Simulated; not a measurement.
# OsScSr2O6, PBE +U: a self-consistent calculation at fixed positions

Program: an electronic-structure code (development build), plane waves with its own PAW datasets. The cell is a known structure type with other elements put in, at an estimated volume. It was generated, and needn't be a real material.

## Input

Lengths are in Å, energies in eV and positions fractional. Keys for the starting density, mixing and convergence are left out.

```yaml
crystal:
  lattice:
    - [0.0, 4.10218967, 4.10218967]
    - [4.10218967, 0.0, 4.10218967]
    - [4.10218967, 4.10218967, 0.0]
  atoms:
    - { symbol: Os, position: [0.0, 0.0, 0.0], spin: 3.0 }
    - { symbol: Sc, position: [0.5, 0.5, 0.5] }
    - { symbol: Sr, position: [0.25, 0.25, 0.25] }
    - { symbol: Sr, position: [0.75, 0.75, 0.75] }
    - { symbol: O, position: [0.758398583, 0.241601417, 0.241601417] }
    - { symbol: O, position: [0.241601417, 0.758398583, 0.758398583] }
    - { symbol: O, position: [0.241601417, 0.758398583, 0.241601417] }
    - { symbol: O, position: [0.758398583, 0.241601417, 0.758398583] }
    - { symbol: O, position: [0.241601417, 0.241601417, 0.758398583] }
    - { symbol: O, position: [0.758398583, 0.758398583, 0.241601417] }
kpoints:
  mp_grid: { grid: [4, 4, 4], shift: [0.0, 0.0, 0.0] }
magnetization:
  spin_polarized: true
scf:
  occupations: { method: fermi_dirac, width: 0.0205 }
hamiltonian:
  pseudopotentials: { kind: paw }
  xc: pbe
  hubbard:
    projectors: all-electron-ortho-atomic
    sites: [{ species: Os, l: d, u_eff: 3.51 }]
basis:
  ecutwfc: 420
```

## Result

- Free energy: -24020.2618 eV per cell, -2402.0262 eV per atom (its zero depends on the PAW datasets)
- Energy extrapolated to zero smearing: -24020.2618 eV per cell
- Valence electrons: 83
- k-points at the start of the run: 8
- Spin: collinear
- Total spin moment of the cell: about 3.0 μB

Electrons near each atom are the smooth valence density's integral over a sphere (radii in Å: Os 1.40, Sc 1.40, Sr 1.40, O 0.95). The spheres may overlap, only waves up to 11 Å⁻¹ are summed, and the values aren't ionic charges. The spin moments are the program's own, from other spheres that don't overlap.

| Atom | Electrons | Spin moment, μB |
|---|---|---|
| Os 1 | 15.32 | 1.41 |
| Sc 2 | 9.97 | 0.01 |
| Sr 3 | 7.96 | 0.01 |
| Sr 4 | 7.96 | 0.01 |
| O 5 | 5.70 | 0.10 |
| O 6 | 5.70 | 0.10 |
| O 7 | 5.70 | 0.10 |
| O 8 | 5.70 | 0.10 |
| O 9 | 5.70 | 0.10 |
| O 10 | 5.70 | 0.10 |

Eigenvalues of the Hubbard occupation matrices (spin up; spin down):

- Os 1 5d: 0.47 0.47 0.99 0.99 0.99; 0.34 0.34 0.34 0.42 0.42

Long-wave Fourier components of the smooth valence density, as the integral over the cell of the density times exp(-iG·r), in electrons:

| h k l | d, Å | Re | Im |
|---|---|---|---|
| 0 0 1 | 4.737 | 5.53 | 0.00 |
| 0 1 0 | 4.737 | 5.53 | 0.00 |
| 1 0 0 | 4.737 | 5.53 | 0.00 |
| 1 1 1 | 4.737 | 5.53 | 0.00 |
| 0 1 1 | 4.102 | 17.1 | 0.00 |
| 1 0 1 | 4.102 | 17.1 | 0.00 |
| 1 1 0 | 4.102 | 17.1 | 0.00 |
| 0 1 -1 | 2.901 | 14.7 | 0.00 |
| 1 0 -1 | 2.901 | 14.7 | 0.00 |
| 1 1 2 | 2.901 | 14.7 | 0.00 |
| 1 2 1 | 2.901 | 14.7 | 0.00 |
| 1 -1 0 | 2.901 | 14.7 | 0.00 |
| 2 1 1 | 2.901 | 14.7 | 0.00 |
| 0 1 2 | 2.474 | 1.45 | 0.00 |

This state isn't known to be the ground state.
